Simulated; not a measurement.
# Ni2Zr2, a composed functional +U: a self-consistent calculation at fixed positions

Program: an electronic-structure code (development build), plane waves with its own PAW datasets. The cell matches entry 2310219 of the Crystallography Open Database, at 1.029 times its volume per atom.

## Input

Lengths are in Å, energies in eV and positions fractional. Keys for the starting density, mixing and convergence are left out.

```yaml
crystal:
  lattice:
    - [1.64940812, 5.01535143, 0.0]
    - [1.64940812, -5.01535143, 0.0]
    - [0.0, 0.0, -4.13967117]
  atoms:
    - { symbol: Ni, position: [0.0817, 0.9183, 0.75] }
    - { symbol: Ni, position: [0.9183, 0.0817, 0.25] }
    - { symbol: Zr, position: [0.3609, 0.6391, 0.75] }
    - { symbol: Zr, position: [0.6391, 0.3609, 0.25] }
kpoints:
  mp_grid: { grid: [6, 6, 4], shift: [0.5, 0.5, 0.5] }
magnetization:
  spin_polarized: false
scf:
  occupations: { method: fermi_dirac }
  lower_state_search: "off"
hamiltonian:
  pseudopotentials: { kind: paw }
  xc: { exchange: r2scan, correlation: pbesol }
  hubbard:
    projectors: all-electron-ortho-atomic
    sites: [{ species: Ni, l: d, u: 5.79, j: 0.9 }]
basis:
  ecutwfc: 500
```

## Result

- Free energy: -20100.2096 eV per cell, -5025.0524 eV per atom (its zero depends on the PAW datasets)
- Energy extrapolated to zero smearing: -20100.1624 eV per cell
- Valence electrons: 60
- k-points at the start of the run: 24
- Spin: not polarised

Electrons near each atom are the smooth valence density's integral over a sphere (radii in Å: Ni 1.38, Zr 1.40). The spheres may overlap, only waves up to 11 Å⁻¹ are summed, and the values aren't ionic charges.

| Atom | Electrons |
|---|---|
| Ni 1 | 17.96 |
| Ni 2 | 17.96 |
| Zr 3 | 9.99 |
| Zr 4 | 9.99 |

Eigenvalues of the Hubbard occupation matrices (for one spin):

- Ni 1 3d: 0.85 0.88 0.92 0.92 0.93
- Ni 2 3d: 0.85 0.88 0.92 0.92 0.93

Long-wave Fourier components of the smooth valence density, as its integral over the cell times exp(-iG·r), in electrons:

| h k l | d, Å | Re | Im |
|---|---|---|---|
| 1 -1 0 | 5.015 | 13.6 | 0.00 |
| 1 -1 1 | 3.193 | 11.9 | 0.00 |
| 1 -1 -1 | 3.193 | -11.9 | 0.00 |
| 0 1 0 | 3.134 | 16.6 | 0.00 |
| 1 0 0 | 3.134 | 16.6 | 0.00 |
| 2 -2 0 | 2.508 | -20.3 | 0.00 |
| 0 1 1 | 2.498 | -19.2 | 0.00 |
| 0 1 -1 | 2.498 | 19.2 | 0.00 |
| 1 0 1 | 2.498 | 19.2 | 0.00 |
| 1 0 -1 | 2.498 | -19.2 | 0.00 |
| 1 -2 0 | 2.348 | 7.98 | 0.00 |
| 2 -1 0 | 2.348 | 7.98 | 0.00 |
| 2 -2 1 | 2.145 | 22.1 | 0.00 |
| 2 -2 -1 | 2.145 | -22.1 | 0.00 |

This state isn't known to be the ground state.
